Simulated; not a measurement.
# Mg8F15N, PBE: a self-consistent calculation at fixed positions

Program: an electronic-structure code (development build), plane waves with its own PAW datasets. The cell is a crystal's, with a point defect. It was generated, and needn't be a real material.

## Input

Lengths are in Å, energies in eV and positions fractional. Keys for the starting density, mixing and convergence are left out.

```yaml
crystal:
  lattice:
    - [4.633483, 4.633483, 0.0]
    - [-4.633483, 4.633483, 0.0]
    - [0.0, 0.0, 6.11619756]
  atoms:
    - { symbol: Mg, position: [0.0, 0.013321537, 0.016991757] }
    - { symbol: Mg, position: [0.0, 0.013321537, 0.483008243] }
    - { symbol: Mg, position: [0.5, 0.5, 0.0] }
    - { symbol: Mg, position: [0.5, 0.5, 0.5] }
    - { symbol: Mg, position: [0.5, 0.0, 0.25] }
    - { symbol: Mg, position: [0.5, 0.0, 0.75] }
    - { symbol: Mg, position: [0.0, 0.5, 0.25] }
    - { symbol: Mg, position: [0.0, 0.479287781, 0.75] }
    - { symbol: F, position: [0.304, 0.0, 0.0] }
    - { symbol: F, position: [0.304, 0.0, 0.5] }
    - { symbol: F, position: [0.804, 0.5, 0.0] }
    - { symbol: F, position: [0.804, 0.5, 0.5] }
    - { symbol: F, position: [0.696, 0.0, 0.0] }
    - { symbol: F, position: [0.696, 0.0, 0.5] }
    - { symbol: F, position: [0.196, 0.5, 0.0] }
    - { symbol: F, position: [0.196, 0.5, 0.5] }
    - { symbol: F, position: [0.5, 0.696, 0.25] }
    - { symbol: F, position: [0.5, 0.696, 0.75] }
    - { symbol: F, position: [0.0, 0.196, 0.25] }
    - { symbol: F, position: [0.0, 0.196, 0.75] }
    - { symbol: F, position: [0.5, 0.304, 0.25] }
    - { symbol: F, position: [0.5, 0.304, 0.75] }
    - { symbol: F, position: [0.0, 0.804, 0.25] }
    - { symbol: "N", position: [0.0, 0.804, 0.75], spin: 2.0 }
kpoints:
  mp_grid: { grid: [3, 3, 3], shift: [0.0, 0.0, 0.0] }
magnetization:
  spin_polarized: true
scf:
  occupations: { method: gaussian, width: 0.038 }
hamiltonian:
  pseudopotentials: { kind: paw }
  xc: pbe
basis:
  ecutwfc: 420
```

## Result

- Free energy: -27933.6660 eV per cell, -1163.9028 eV per atom (its zero depends on the PAW datasets)
- Energy extrapolated to zero smearing: -27933.6660 eV per cell
- Valence electrons: 190
- k-points at the start of the run: 8
- Spin: collinear
- Total spin moment of the cell: about 2.0 μB

Electrons near each atom are the smooth valence density's integral over a sphere (radii in Å: Mg 1.40, F 0.96, N 1.02). The spheres may overlap, only waves up to 11 Å⁻¹ are summed, and the values aren't ionic charges. The spin moments are the program's own, from other spheres that don't overlap.

| Atom | Electrons | Spin moment, μB |
|---|---|---|
| Mg 1 | 10.01 | 0.01 |
| Mg 2 | 10.01 | 0.01 |
| Mg 3 | 9.86 | 0.00 |
| Mg 4 | 9.86 | 0.00 |
| Mg 5 | 9.86 | 0.00 |
| Mg 6 | 9.85 | 0.00 |
| Mg 7 | 9.85 | 0.00 |
| Mg 8 | 10.07 | 0.00 |
| F 9 | 6.78 | 0.01 |
| F 10 | 6.78 | 0.01 |
| F 11 | 6.78 | 0.01 |
| F 12 | 6.78 | 0.01 |
| F 13 | 6.78 | 0.01 |
| F 14 | 6.78 | 0.01 |
| F 15 | 6.78 | 0.01 |
| F 16 | 6.78 | 0.01 |
| F 17 | 6.78 | 0.00 |
| F 18 | 6.78 | 0.00 |
| F 19 | 6.82 | 0.00 |
| F 20 | 6.80 | 0.00 |
| F 21 | 6.78 | 0.00 |
| F 22 | 6.78 | 0.00 |
| F 23 | 6.78 | 0.01 |
| N 24 | 4.49 | 1.40 |

Long-wave Fourier components of the smooth valence density, as its integral over the cell times exp(-iG·r), in electrons:

| h k l | d, Å | Re | Im |
|---|---|---|---|
| 0 1 0 | 6.553 | -0.72 | -4.54 |
| 1 0 0 | 6.553 | -2.03 | 0.00 |
| 0 0 1 | 6.116 | 0.00 | -3.83 |
| 1 1 0 | 4.633 | -0.71 | -4.39 |
| 1 -1 0 | 4.633 | -0.71 | 4.39 |
| 0 1 1 | 4.471 | 2.91 | -2.37 |
| 0 1 -1 | 4.471 | -2.91 | 2.37 |
| 1 0 1 | 4.471 | 0.00 | -3.72 |
| 1 0 -1 | 4.471 | 0.00 | 3.72 |
| 1 1 1 | 3.693 | 2.87 | -2.29 |
| 1 1 -1 | 3.693 | -2.87 | 2.29 |
| 1 -1 1 | 3.693 | -2.87 | -2.29 |
| 1 -1 -1 | 3.693 | 2.87 | 2.29 |
| 0 2 0 | 3.276 | 70.1 | -2.02 |

This state isn't known to be the ground state.
